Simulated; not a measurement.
# La4Ni4O12, PBE +U: a self-consistent calculation at fixed positions

Program: an electronic-structure code (development build), plane waves with its own PAW datasets. The cell matches entry 1000310 of the Crystallography Open Database, at 1.050 times its volume per atom.

## Input

Lengths are in Å, energies in eV and positions fractional. Keys for the starting density, mixing and convergence are left out.

```yaml
crystal:
  lattice:
    - [2.77301733, -1.60099538, 8.90664326]
    - [-2.77301733, 1.60100554, 4.45332163]
    - [2.77301733, 4.80300647, 0.0]
  atoms:
    - { symbol: La, position: [0.25, 0.25, 0.0] }
    - { symbol: La, position: [0.75, 0.25, 0.5] }
    - { symbol: La, position: [0.25, 0.75, 0.5] }
    - { symbol: La, position: [0.75, 0.75, 0.0] }
    - { symbol: Ni, position: [0.0, 0.0, 0.0] }
    - { symbol: Ni, position: [0.5, 0.0, 0.5] }
    - { symbol: Ni, position: [0.0, 0.5, 0.5] }
    - { symbol: Ni, position: [0.5, 0.5, 0.0] }
    - { symbol: O, position: [0.0228, 0.7044, 0.7728] }
    - { symbol: O, position: [0.5228, 0.7044, 0.2728] }
    - { symbol: O, position: [0.4772, 0.7956, 0.7728] }
    - { symbol: O, position: [0.9772, 0.7956, 0.2728] }
    - { symbol: O, position: [0.25, 0.25, 0.4544] }
    - { symbol: O, position: [0.75, 0.25, 0.9544] }
    - { symbol: O, position: [0.4772, 0.2956, 0.7272] }
    - { symbol: O, position: [0.9772, 0.2956, 0.2272] }
    - { symbol: O, position: [0.0228, 0.2044, 0.7272] }
    - { symbol: O, position: [0.5228, 0.2044, 0.2272] }
    - { symbol: O, position: [0.25, 0.75, 0.0456] }
    - { symbol: O, position: [0.75, 0.75, 0.5456] }
kpoints:
  mp_grid: { grid: [3, 4, 3], shift: [0.5, 0.5, 0.5] }
magnetization:
  spin_polarized: true
scf:
  occupations: { method: gaussian, width: 0.0349 }
hamiltonian:
  pseudopotentials: { kind: paw }
  xc: pbe
  hubbard:
    projectors: all-electron-ortho-atomic
    sites:
      - { species: Ni, l: d, u_eff: 4.58 }
      - { species: O, l: p, u_eff: 2.31 }
total_charge: -1
basis:
  ecutwfc: 420
```

## Result

- Free energy: -55150.9062 eV per cell, -2757.5453 eV per atom (its zero depends on the PAW datasets)
- Energy extrapolated to zero smearing: -55150.9054 eV per cell
- Valence electrons: 189
- k-points at the start of the run: 12
- Spin: collinear
- Total spin moment of the cell: about 5.0 μB

Electrons near each atom are the smooth valence density's integral over a sphere (radii in Å: La 1.40, Ni 1.38, O 0.95). The spheres may overlap, only waves up to 11 Å⁻¹ are summed, and the values aren't ionic charges. The spin moments are the program's own, from other spheres that don't overlap.

| Atom | Electrons | Spin moment, μB |
|---|---|---|
| La 1 | 8.11 | 0.00 |
| La 2 | 8.11 | 0.00 |
| La 3 | 8.11 | 0.00 |
| La 4 | 8.11 | 0.00 |
| Ni 5 | 18.33 | 1.34 |
| Ni 6 | 18.33 | 1.34 |
| Ni 7 | 18.33 | 1.34 |
| Ni 8 | 18.33 | 1.34 |
| O 9 | 5.71 | -0.05 |
| O 10 | 5.71 | -0.05 |
| O 11 | 5.71 | -0.05 |
| O 12 | 5.71 | -0.05 |
| O 13 | 5.72 | -0.05 |
| O 14 | 5.72 | -0.05 |
| O 15 | 5.71 | -0.05 |
| O 16 | 5.71 | -0.05 |
| O 17 | 5.71 | -0.05 |
| O 18 | 5.71 | -0.05 |
| O 19 | 5.72 | -0.05 |
| O 20 | 5.72 | -0.05 |

Long-wave Fourier components of the smooth valence density, as its integral over the cell times exp(-iG·r), in electrons:

| h k l | d, Å | Re | Im |
|---|---|---|---|
| 1 1 1 | 3.900 | 55.3 | 0.00 |
| 1 1 -1 | 3.900 | 55.3 | 0.00 |
| 2 0 0 | 3.900 | 55.3 | 0.00 |
| 1 -1 1 | 2.773 | 46.9 | 0.00 |
| 1 -1 -1 | 2.773 | 46.9 | 0.00 |
| 0 0 2 | 2.773 | 46.9 | 0.00 |
| 2 2 0 | 2.742 | 49.2 | 0.00 |
| 3 1 1 | 2.742 | 49.2 | 0.00 |
| 3 1 -1 | 2.742 | 49.2 | 0.00 |
| 1 2 1 | 2.354 | 16.5 | 0.00 |
| 1 2 -1 | 2.354 | -16.5 | 0.00 |
| 2 1 2 | 2.354 | -16.5 | 0.00 |
| 2 1 -2 | 2.354 | 16.5 | 0.00 |
| 3 0 1 | 2.354 | 16.5 | 0.00 |

This state isn't known to be the ground state.
